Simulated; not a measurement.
# CrO2H, HSE06: a self-consistent calculation at fixed positions

Program: an electronic-structure code (development build), plane waves with its own PAW datasets. The cell is strained, with displaced atoms. It was generated, and needn't be a real material.

## Input

Lengths are in Å, energies in eV and positions fractional. Keys for the starting density, mixing and convergence are left out.

```yaml
crystal:
  lattice:
    - [2.986707, 0.081982, -0.007233]
    - [-1.422355, 2.564684, 0.043111]
    - [-0.05822, -1.668466, 4.538944]
  atoms:
    - { symbol: Cr, position: [0.981887, 0.996868, 0.987448], spin: 3.0 }
    - { symbol: O, position: [0.614852, 0.202946, 0.794808], spin: 0.0 }
    - { symbol: O, position: [0.414416, 0.783236, 0.234675], spin: 0.0 }
    - { symbol: H, position: [0.523474, 0.987439, 0.47179], spin: 0.0 }
kpoints:
  mp_grid: { grid: [4, 4, 2], shift: [0, 0, 0] }
magnetization:
  spin_polarized: true
scf:
  occupations: { method: fermi_dirac }
hamiltonian:
  pseudopotentials: { kind: paw }
  xc: hse06
basis:
  ecutwfc: 420
```

## Result

The hybrid ran on the mesh above. Its free energy and density were then corrected to a 7×7×4 mesh, by adding the change that a PBE run showed between the two meshes.

- Free energy: -4529.1614 eV per cell, -1132.2904 eV per atom (its zero depends on the PAW datasets)
- Valence electrons: 27
- k-points at the start of the run: 20
- Spin: collinear
- Total spin moment of the cell: about 3.0 μB

Electrons near each atom are the smooth valence density's integral over a sphere (radii in Å: Cr 1.40, O 0.95, H 0.66). The spheres may overlap, only waves up to 11 Å⁻¹ are summed, and the values aren't ionic charges. The spin moments are the program's own, from other spheres that don't overlap.

| Atom | Electrons | Spin moment, μB |
|---|---|---|
| Cr 1 | 14.09 | 2.33 |
| O 2 | 5.85 | 0.01 |
| O 3 | 5.86 | 0.00 |
| H 4 | 0.81 | 0.01 |

Long-wave Fourier components of the smooth valence density, as the integral over the cell of the density times exp(-iG·r), in electrons:

| h k l | d, Å | Re | Im |
|---|---|---|---|
| 0 0 1 | 4.564 | 12.6 | 0.57 |
| 1 0 0 | 2.608 | 1.35 | 1.65 |
| 0 1 -1 | 2.542 | 0.66 | -1.45 |
| 1 -1 0 | 2.496 | 1.68 | 1.66 |
| 1 0 -1 | 2.464 | 11.7 | 0.18 |
| 0 1 0 | 2.457 | 10.4 | 0.26 |
| 1 -1 1 | 2.357 | 11.5 | 0.48 |
| 0 0 2 | 2.282 | 1.20 | 2.55 |
| 1 0 1 | 2.107 | 2.50 | 2.27 |
| 1 -1 -1 | 2.054 | 2.27 | 0.19 |
| 0 1 -2 | 2.042 | 3.42 | -1.87 |
| 0 1 1 | 1.915 | 11.7 | 0.25 |
| 1 0 -2 | 1.895 | 11.5 | 0.37 |
| 1 -1 2 | 1.840 | 10.4 | -0.18 |

This state isn't known to be the ground state. The atoms' spin moments are those before the correction to the finer mesh. A hybrid can settle in a wrong state on a partly filled d or f shell, so these values are doubtful.
